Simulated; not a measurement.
# K2InSe2O6, PBE with spin-orbit coupling: a self-consistent calculation at fixed positions

Program: an electronic-structure code (development build), plane waves with its own PAW datasets. The cell is a known structure type with other elements put in, at an estimated volume. It was generated, and needn't be a real material.

## Input

Lengths are in Å, energies in eV and positions fractional. Keys for the starting density, mixing and convergence are left out.

```yaml
crystal:
  lattice:
    - [5.696625, 0.0, 0.0]
    - [-2.848312, 4.933422, 0.0]
    - [0.0, -3.288945, 6.31523]
  atoms:
    - { symbol: K, position: [0.80396, 0.60782, 0.41178] }
    - { symbol: K, position: [0.19604, 0.39218, 0.58822] }
    - { symbol: In, position: [0.0, 0.0, 0.0] }
    - { symbol: Se, position: [0.624, 0.2479, 0.8719] }
    - { symbol: Se, position: [0.376, 0.7521, 0.1281] }
    - { symbol: O, position: [0.74196, 0.01822, 0.76018] }
    - { symbol: O, position: [0.74196, 0.48392, 0.76018] }
    - { symbol: O, position: [0.27626, 0.01822, 0.76018] }
    - { symbol: O, position: [0.25804, 0.98178, 0.23982] }
    - { symbol: O, position: [0.72374, 0.98178, 0.23982] }
    - { symbol: O, position: [0.25804, 0.51608, 0.23982] }
kpoints:
  mp_grid: { grid: [4, 4, 3], shift: [0.0, 0.5, 0.0] }
magnetization:
  noncollinear: true
  spin_orbit: true
scf:
  occupations: { method: gaussian, width: 0.0164 }
hamiltonian:
  pseudopotentials: { kind: paw_fr }
  xc: pbe
basis:
  ecutwfc: 420
```

## Result

- Free energy: -23016.4786 eV per cell, -2092.4071 eV per atom (its zero depends on the PAW datasets)
- Energy extrapolated to zero smearing: -23016.4781 eV per cell
- Valence electrons: 99
- k-points at the start of the run: 24
- Spin: spinor wavefunctions, with every site's spin moment under 0.01 μB

Electrons near each atom are the smooth valence density's integral over a sphere (radii in Å: K 1.40, In 1.40, Se 1.40, O 0.95). The spheres may overlap, only waves up to 11 Å⁻¹ are summed, and the values aren't ionic charges.

| Atom | Electrons |
|---|---|
| K 1 | 7.84 |
| K 2 | 7.84 |
| In 3 | 11.42 |
| Se 4 | 17.02 |
| Se 5 | 17.02 |
| O 6 | 5.76 |
| O 7 | 5.76 |
| O 8 | 5.76 |
| O 9 | 5.76 |
| O 10 | 5.76 |
| O 11 | 5.76 |

Long-wave Fourier components of the smooth valence density, as its integral over the cell times exp(-iG·r), in electrons:

| h k l | d, Å | Re | Im |
|---|---|---|---|
| 0 0 1 | 6.315 | 20.1 | 0.00 |
| 1 -1 0 | 4.774 | -7.03 | 0.00 |
| 1 0 0 | 4.774 | -7.01 | 0.00 |
| 0 1 -1 | 4.774 | -7.01 | 0.00 |
| 1 0 -1 | 4.376 | 10.3 | 0.00 |
| 0 1 0 | 4.376 | 10.3 | 0.00 |
| 1 -1 1 | 4.376 | 10.3 | 0.00 |
| 1 -1 -1 | 3.417 | -21.9 | 0.00 |
| 1 0 1 | 3.417 | -21.9 | 0.00 |
| 0 1 -2 | 3.417 | -21.9 | 0.00 |
| 0 0 2 | 3.158 | -15.5 | 0.00 |
| 0 1 1 | 3.005 | 36.4 | 0.00 |
| 1 0 -2 | 3.005 | 36.4 | 0.00 |
| 1 -1 2 | 3.005 | 36.4 | 0.00 |

This state isn't known to be the ground state.
